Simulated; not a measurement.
# ZnVO6Hf2, r2SCAN: a self-consistent calculation at fixed positions

Program: an electronic-structure code (development build), plane waves with its own PAW datasets. The cell is a known structure type with other elements put in, then strained and with its atoms displaced. It was generated, and needn't be a real material.

## Input

Lengths are in Å, energies in eV and positions fractional. Keys for the starting density, mixing and convergence are left out.

```yaml
crystal:
  lattice:
    - [0.024965, 3.675372, 3.746471]
    - [3.753059, -0.09974, 3.871176]
    - [3.651065, 3.698083, 0.002254]
  atoms:
    - { symbol: Zn, position: [0.507743, 0.497144, 0.503719] }
    - { symbol: V, position: [0.992893, 0.00355, 0.984582] }
    - { symbol: O, position: [0.726634, 0.303124, 0.267284] }
    - { symbol: O, position: [0.296843, 0.716364, 0.265572] }
    - { symbol: O, position: [0.251228, 0.735047, 0.701928] }
    - { symbol: O, position: [0.725978, 0.272228, 0.735512] }
    - { symbol: O, position: [0.269069, 0.296676, 0.724257] }
    - { symbol: O, position: [0.733578, 0.700643, 0.282705] }
    - { symbol: Hf, position: [0.275528, 0.256933, 0.233494] }
    - { symbol: Hf, position: [0.730391, 0.75747, 0.747459] }
kpoints:
  mp_grid: { grid: [4, 4, 4], shift: [0.5, 0.0, 0.5] }
magnetization:
  spin_polarized: false
scf:
  occupations: { method: fermi_dirac, width: 0.0225 }
  lower_state_search: "off"
hamiltonian:
  pseudopotentials: { kind: paw }
  xc: r2scan
basis:
  ecutwfc: 500
```

## Result

- Free energy: -41113.1155 eV per cell, -4111.3116 eV per atom (its zero depends on the PAW datasets)
- Energy extrapolated to zero smearing: -41113.1075 eV per cell
- Valence electrons: 113
- k-points at the start of the run: 32
- Spin: not polarised

Electrons near each atom are the smooth valence density's integral over a sphere (radii in Å: Zn 1.40, V 1.40, O 0.95, Hf 1.40). The spheres may overlap, only waves up to 11 Å⁻¹ are summed, and the values aren't ionic charges.

| Atom | Electrons |
|---|---|
| Zn 1 | 17.51 |
| V 2 | 12.59 |
| O 3 | 5.88 |
| O 4 | 5.80 |
| O 5 | 5.87 |
| O 6 | 5.86 |
| O 7 | 5.82 |
| O 8 | 5.84 |
| Hf 9 | 23.46 |
| Hf 10 | 23.46 |

Long-wave Fourier components of the smooth valence density, as its integral over the cell times exp(-iG·r), in electrons:

| h k l | d, Å | Re | Im |
|---|---|---|---|
| 0 1 0 | 4.448 | -6.77 | -0.23 |
| 1 1 1 | 4.294 | -3.09 | 1.63 |
| 0 0 1 | 4.289 | -2.88 | 1.12 |
| 1 0 0 | 4.257 | -9.78 | 1.15 |
| 1 1 0 | 3.805 | -8.99 | 1.56 |
| 1 0 1 | 3.735 | -9.63 | 1.14 |
| 0 1 1 | 3.688 | -9.21 | 0.48 |
| 0 1 -1 | 2.709 | 40.3 | -6.33 |
| 1 2 1 | 2.693 | 41.5 | -0.51 |
| 1 -1 0 | 2.651 | 39.3 | -0.01 |
| 2 1 1 | 2.624 | 38.1 | 1.74 |
| 1 0 -1 | 2.605 | 38.1 | -3.44 |
| 1 1 2 | 2.598 | 39.4 | 1.69 |
| 1 2 0 | 2.331 | 4.89 | 0.12 |

This state isn't known to be the ground state.
